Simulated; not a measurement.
# O6Ba2Mn2, a composed functional: a self-consistent calculation at fixed positions

Program: an electronic-structure code (development build), plane waves with its own PAW datasets. The cell matches entry 4002228 of the Crystallography Open Database, at 1.027 times its volume per atom.

## Input

Lengths are in Å, energies in eV and positions fractional. Keys for the starting density, mixing and convergence are left out.

```yaml
crystal:
  lattice:
    - [5.7494131, 0.0, 0.0]
    - [-2.87470655, 4.97914247, 0.0]
    - [0.0, 0.0, 4.85730628]
  atoms:
    - { symbol: O, position: [0.1495, 0.299, 0.25] }
    - { symbol: O, position: [0.8505, 0.1495, 0.75] }
    - { symbol: O, position: [0.701, 0.8505, 0.25] }
    - { symbol: O, position: [0.8505, 0.701, 0.75] }
    - { symbol: O, position: [0.1495, 0.8505, 0.25] }
    - { symbol: O, position: [0.299, 0.1495, 0.75] }
    - { symbol: Ba, position: [0.3333, 0.6667, 0.75] }
    - { symbol: Ba, position: [0.6666, 0.3333, 0.25] }
    - { symbol: Mn, position: [0.0, 0.0, 0.0] }
    - { symbol: Mn, position: [0.0, 0.0, 0.5] }
kpoints:
  mp_grid: { grid: [4, 4, 4], shift: [0.0, 0.0, 0.0] }
magnetization:
  spin_polarized: true
scf:
  occupations: { method: fermi_dirac }
hamiltonian:
  pseudopotentials: { kind: paw }
  xc: { exchange: { b88: 0.53, rpbe: 0.47 }, correlation: vwn5 }
basis:
  ecutwfc: 420
```

## Result

- Free energy: -23395.1804 eV per cell, -2339.5180 eV per atom (its zero depends on the PAW datasets)
- Energy extrapolated to zero smearing: -23395.1803 eV per cell
- Valence electrons: 86
- k-points at the start of the run: 36 (the crystal's symmetry wasn't imposed)
- Spin: collinear
- Total spin moment of the cell: about 0.0 μB

Electrons near each atom are the smooth valence density's integral over a sphere (radii in Å: O 0.95, Ba 1.40, Mn 1.40). The spheres may overlap, only waves up to 11 Å⁻¹ are summed, and the values aren't ionic charges. The spin moments are the program's own, from other spheres that don't overlap.

| Atom | Electrons | Spin moment, μB |
|---|---|---|
| O 1 | 5.71 | 0.00 |
| O 2 | 5.71 | 0.00 |
| O 3 | 5.71 | 0.00 |
| O 4 | 5.71 | 0.00 |
| O 5 | 5.71 | 0.00 |
| O 6 | 5.71 | 0.00 |
| Ba 7 | 7.36 | 0.00 |
| Ba 8 | 7.36 | 0.00 |
| Mn 9 | 15.89 | -2.24 |
| Mn 10 | 15.89 | 2.24 |

Long-wave Fourier components of the smooth valence density, as its integral over the cell times exp(-iG·r), in electrons:

| h k l | d, Å | Re | Im |
|---|---|---|---|
| 0 1 0 | 4.979 | 28.6 | 0.00 |
| 1 0 0 | 4.979 | 28.6 | 0.00 |
| 1 -1 0 | 4.979 | 28.6 | 0.00 |
| 0 1 1 | 3.477 | -1.05 | 0.00 |
| 0 1 -1 | 3.477 | 1.05 | 0.00 |
| 1 0 1 | 3.477 | 1.05 | 0.00 |
| 1 0 -1 | 3.477 | -1.05 | 0.00 |
| 1 -1 1 | 3.477 | -1.05 | 0.00 |
| 1 -1 -1 | 3.477 | 1.05 | 0.00 |
| 1 1 0 | 2.875 | 18.4 | 0.00 |
| 1 -2 0 | 2.875 | 18.4 | 0.00 |
| 2 -1 0 | 2.875 | 18.4 | 0.00 |
| 0 2 0 | 2.490 | 4.62 | 0.00 |
| 2 0 0 | 2.490 | 4.62 | 0.00 |

This state isn't known to be the ground state.
